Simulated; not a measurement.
# MoPbF6, a composed functional: a self-consistent calculation at fixed positions

Program: an electronic-structure code (development build), plane waves with its own PAW datasets. The cell is a known structure type with other elements put in, at an estimated volume. It was generated, and needn't be a real material.

## Input

Lengths are in Å, energies in eV and positions fractional. Keys for the starting density, mixing and convergence are left out.

```yaml
crystal:
  lattice:
    - [2.660632, 4.608347, 0.0]
    - [-2.660632, 4.608347, 0.0]
    - [-2.660632, 1.536112, 4.716495]
  atoms:
    - { symbol: Mo, position: [0.0, 0.0, 0.0] }
    - { symbol: Pb, position: [0.5, 0.0, 0.5] }
    - { symbol: F, position: [0.239, 0.859, 0.76] }
    - { symbol: F, position: [0.902, 0.479, 0.76] }
    - { symbol: F, position: [0.619, 0.142, 0.76] }
    - { symbol: F, position: [0.761, 0.141, 0.24] }
    - { symbol: F, position: [0.098, 0.521, 0.24] }
    - { symbol: F, position: [0.381, 0.858, 0.24] }
kpoints:
  mp_grid: { grid: [4, 5, 4], shift: [0.5, 0.0, 0.5] }
magnetization:
  spin_polarized: false
scf:
  occupations: { method: fermi_dirac }
  lower_state_search: "off"
hamiltonian:
  pseudopotentials: { kind: paw }
  xc: { exchange: r2scan, correlation: pbe }
basis:
  ecutwfc: 500
```

## Result

- Free energy: -21745.1922 eV per cell, -2718.1490 eV per atom (its zero depends on the PAW datasets)
- Energy extrapolated to zero smearing: -21745.0242 eV per cell
- Valence electrons: 70
- k-points at the start of the run: 40
- Spin: not polarised

Electrons near each atom are the smooth valence density's integral over a sphere (radii in Å: Mo 1.40, Pb 1.40, F 0.96). The spheres may overlap, only waves up to 11 Å⁻¹ are summed, and the values aren't ionic charges.

| Atom | Electrons |
|---|---|
| Mo 1 | 12.84 |
| Pb 2 | 12.21 |
| F 3 | 6.79 |
| F 4 | 6.79 |
| F 5 | 6.79 |
| F 6 | 6.79 |
| F 7 | 6.79 |
| F 8 | 6.79 |

Long-wave Fourier components of the smooth valence density, as its integral over the cell times exp(-iG·r), in electrons:

| h k l | d, Å | Re | Im |
|---|---|---|---|
| 0 0 1 | 4.716 | 2.44 | 0.00 |
| 0 1 1 | 4.382 | 1.94 | 0.00 |
| 1 0 0 | 4.382 | 1.94 | 0.00 |
| 1 1 0 | 4.382 | 1.94 | 0.00 |
| 1 1 1 | 3.861 | 21.6 | 0.00 |
| 0 1 0 | 3.861 | 21.6 | 0.00 |
| 1 0 -1 | 3.861 | 21.6 | 0.00 |
| 0 1 2 | 2.806 | 11.4 | 0.00 |
| 1 0 1 | 2.806 | 11.4 | 0.00 |
| 1 1 -1 | 2.806 | 11.4 | 0.00 |
| 1 2 1 | 2.661 | -1.58 | 0.00 |
| 1 -1 -1 | 2.661 | -1.58 | 0.00 |
| 2 1 0 | 2.661 | -1.58 | 0.00 |
| 1 1 2 | 2.412 | -1.13 | 0.00 |

This state isn't known to be the ground state.
